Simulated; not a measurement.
# Se8Al4Li4, r2SCAN: a self-consistent calculation at fixed positions

Program: an electronic-structure code (development build), plane waves with its own PAW datasets. The cell is disordered. It was generated, and needn't be a real material.

## Input

Lengths are in Å, energies in eV and positions fractional. Keys for the starting density, mixing and convergence are left out.

```yaml
crystal:
  lattice:
    - [7.717866, -0.686923, -0.177265]
    - [0.187709, 7.123417, 0.652815]
    - [-0.380807, 1.818466, 7.648542]
  atoms:
    - { symbol: Se, position: [0.104427, 0.617199, 0.809522] }
    - { symbol: Se, position: [0.600645, 0.967842, 0.121914] }
    - { symbol: Se, position: [0.866209, 0.437516, 0.563037] }
    - { symbol: Se, position: [0.760442, 0.77766, 0.65906] }
    - { symbol: Se, position: [0.969256, 0.567102, 0.158339] }
    - { symbol: Se, position: [0.684918, 0.279242, 0.290531] }
    - { symbol: Se, position: [0.117436, 0.75233, 0.416275] }
    - { symbol: Se, position: [0.441439, 0.956159, 0.449189] }
    - { symbol: Al, position: [0.299235, 0.356334, 0.195033] }
    - { symbol: Al, position: [0.008795, 0.101844, 0.489819] }
    - { symbol: Al, position: [0.83462, 0.307458, 0.952673] }
    - { symbol: Al, position: [0.523443, 0.585068, 0.392422] }
    - { symbol: Li, position: [0.479859, 0.686421, 0.917275] }
    - { symbol: Li, position: [0.602244, 0.122075, 0.723631] }
    - { symbol: Li, position: [0.265289, 0.347028, 0.648516] }
    - { symbol: Li, position: [0.202106, 0.017276, 0.047916] }
kpoints:
  mp_grid: { grid: [3, 3, 3], shift: [0.5, 0.5, 0.0] }
magnetization:
  spin_polarized: false
scf:
  occupations: { method: fermi_dirac }
  lower_state_search: "off"
hamiltonian:
  pseudopotentials: { kind: paw }
  xc: r2scan
basis:
  ecutwfc: 500
```

## Result

- Free energy: -46805.6772 eV per cell, -2925.3548 eV per atom (its zero depends on the PAW datasets)
- Energy extrapolated to zero smearing: -46805.5399 eV per cell
- Valence electrons: 152
- k-points at the start of the run: 14
- Spin: not polarised

Electrons near each atom are the smooth valence density's integral over a sphere (radii in Å: Se 1.40, Al 1.40, Li 1.40). The spheres may overlap, only waves up to 11 Å⁻¹ are summed, and the values aren't ionic charges.

| Atom | Electrons |
|---|---|
| Se 1 | 14.78 |
| Se 2 | 14.83 |
| Se 3 | 14.85 |
| Se 4 | 14.79 |
| Se 5 | 14.76 |
| Se 6 | 14.83 |
| Se 7 | 14.79 |
| Se 8 | 14.77 |
| Al 9 | 1.64 |
| Al 10 | 1.58 |
| Al 11 | 1.59 |
| Al 12 | 1.61 |
| Li 13 | 2.31 |
| Li 14 | 2.38 |
| Li 15 | 2.34 |
| Li 16 | 2.25 |

Long-wave Fourier components of the smooth valence density, as the integral over the cell of the density times exp(-iG·r), in electrons:

| h k l | d, Å | Re | Im |
|---|---|---|---|
| 1 0 0 | 7.713 | 12.9 | 23.2 |
| 0 0 1 | 7.443 | -26.6 | -15.2 |
| 0 1 0 | 6.781 | -9.48 | 26.5 |
| 0 1 1 | 6.044 | -17.3 | -17.3 |
| 1 0 -1 | 5.567 | -5.84 | -17.3 |
| 1 -1 0 | 5.190 | -63.5 | -19.2 |
| 1 0 1 | 5.167 | 2.73 | 9.97 |
| 1 1 0 | 5.001 | -32.5 | 15.4 |
| 1 -1 -1 | 4.990 | 19.1 | -8.25 |
| 1 1 1 | 4.554 | -6.18 | 4.69 |
| 0 1 -1 | 4.376 | 12.7 | 7.60 |
| 2 0 0 | 3.857 | 5.93 | -19.5 |
| 1 1 -1 | 3.839 | -4.53 | 23.5 |
| 0 1 2 | 3.804 | 13.6 | 7.34 |

This state isn't known to be the ground state.
